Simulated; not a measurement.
# CoCl2, PBE0: a self-consistent calculation at fixed positions

Program: an electronic-structure code (development build), plane waves with its own PAW datasets. The cell is a known structure type with other elements put in, at an estimated volume. It was generated, and needn't be a real material.

## Input

Lengths are in Å, energies in eV and positions fractional. Keys for the starting density, mixing and convergence are left out.

```yaml
crystal:
  lattice:
    - [3.55221843, 0.0, 0.0]
    - [-1.77610872, 3.07631202, 0.0]
    - [-1.77610872, 1.02543371, 5.752856]
  atoms:
    - { symbol: Co, position: [0.0, 0.0, 0.0], spin: 3.0 }
    - { symbol: Cl, position: [0.58833, 0.41167, 0.765] }
    - { symbol: Cl, position: [0.41167, 0.58833, 0.235] }
kpoints:
  mp_grid: { grid: [6, 6, 3], shift: [0, 0, 0] }
magnetization:
  spin_polarized: true
scf:
  occupations: { method: fermi_dirac }
hamiltonian:
  pseudopotentials: { kind: paw }
  xc: pbe0
basis:
  ecutwfc: 420
```

## Result

- Free energy: -7288.5882 eV per cell, -2429.5294 eV per atom (its zero depends on the PAW datasets)
- Energy extrapolated to zero smearing: -7288.5882 eV per cell
- Valence electrons: 31
- k-points at the start of the run: 34
- Spin: collinear
- Total spin moment of the cell: about 3.0 μB

Electrons near each atom are the smooth valence density's integral over a sphere (radii in Å: Co 1.39, Cl 1.28). The spheres may overlap, only waves up to 11 Å⁻¹ are summed, and the values aren't ionic charges. The spin moments are the program's own, from other spheres that don't overlap.

| Atom | Electrons | Spin moment, μB |
|---|---|---|
| Co 1 | 16.08 | 2.69 |
| Cl 2 | 6.30 | 0.11 |
| Cl 3 | 6.30 | 0.11 |

Long-wave Fourier components of the smooth valence density, as its integral over the cell times exp(-iG·r), in electrons:

| h k l | d, Å | Re | Im |
|---|---|---|---|
| 0 0 1 | 5.753 | 16.4 | 0.00 |
| 0 1 0 | 3.029 | 6.40 | 0.00 |
| 1 0 0 | 3.029 | 6.40 | 0.00 |
| 1 -1 -1 | 3.029 | 6.40 | 0.00 |
| 1 -1 0 | 2.898 | 15.1 | 0.00 |
| 0 1 1 | 2.898 | 15.1 | 0.00 |
| 1 0 -1 | 2.898 | 15.1 | 0.00 |
| 0 0 2 | 2.876 | 5.76 | 0.00 |
| 0 1 -1 | 2.505 | 8.09 | 0.00 |
| 1 -1 -2 | 2.505 | 8.09 | 0.00 |
| 1 0 1 | 2.505 | 8.09 | 0.00 |
| 1 -1 1 | 2.297 | 14.6 | 0.00 |
| 0 1 2 | 2.297 | 14.6 | 0.00 |
| 1 0 -2 | 2.297 | 14.6 | 0.00 |

This state isn't known to be the ground state.
